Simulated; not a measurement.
# Ag2Si2Ce, r2SCAN: a self-consistent calculation at fixed positions

Program: an electronic-structure code (development build), plane waves with its own PAW datasets. The cell is a known structure type with other elements put in, at an estimated volume. It was generated, and needn't be a real material.

## Input

Lengths are in Å, energies in eV and positions fractional. Keys for the starting density, mixing and convergence are left out.

```yaml
crystal:
  lattice:
    - [0.0, 4.422708, 0.0]
    - [4.422708, 0.0, 0.0]
    - [2.211354, 2.211354, -5.234458]
  atoms:
    - { symbol: Ag, position: [0.75, 0.25, 0.5] }
    - { symbol: Ag, position: [0.25, 0.75, 0.5] }
    - { symbol: Si, position: [0.39, 0.39, 0.22] }
    - { symbol: Si, position: [0.61, 0.61, 0.78] }
    - { symbol: Ce, position: [0.0, 0.0, 0.0] }
kpoints:
  mp_grid: { grid: [5, 5, 4], shift: [0.5, 0.5, 0.5] }
magnetization:
  spin_polarized: false
scf:
  occupations: { method: fermi_dirac }
  lower_state_search: "off"
hamiltonian:
  pseudopotentials: { kind: paw }
  xc: r2scan
basis:
  ecutwfc: 500
```

## Result

- Free energy: -23077.5762 eV per cell, -4615.5152 eV per atom (its zero depends on the PAW datasets)
- Energy extrapolated to zero smearing: -23077.4604 eV per cell
- Valence electrons: 58
- k-points at the start of the run: 30
- Spin: not polarised

Electrons near each atom are the smooth valence density's integral over a sphere (radii in Å: Ag 1.40, Si 1.40, Ce 1.40). The spheres may overlap, only waves up to 11 Å⁻¹ are summed, and the values aren't ionic charges.

| Atom | Electrons |
|---|---|
| Ag 1 | 18.19 |
| Ag 2 | 18.19 |
| Si 3 | 3.40 |
| Si 4 | 3.40 |
| Ce 5 | 9.20 |

Long-wave Fourier components of the smooth valence density, as its integral over the cell times exp(-iG·r), in electrons:

| h k l | d, Å | Re | Im |
|---|---|---|---|
| 0 0 1 | 5.234 | -23.4 | 0.00 |
| 0 1 0 | 4.074 | 3.63 | 0.00 |
| 0 1 1 | 4.074 | 3.63 | 0.00 |
| 1 0 0 | 4.074 | 3.63 | 0.00 |
| 1 0 1 | 4.074 | 3.63 | 0.00 |
| 1 1 1 | 3.127 | -18.9 | 0.00 |
| 1 -1 0 | 3.127 | -18.9 | 0.00 |
| 0 1 2 | 2.740 | 4.54 | 0.00 |
| 0 1 -1 | 2.740 | 4.54 | 0.00 |
| 1 0 2 | 2.740 | 4.54 | 0.00 |
| 1 0 -1 | 2.740 | 4.54 | 0.00 |
| 1 1 0 | 2.685 | 27.1 | 0.00 |
| 1 1 2 | 2.685 | 27.1 | 0.00 |
| 1 -1 1 | 2.685 | 27.1 | 0.00 |

This state isn't known to be the ground state.
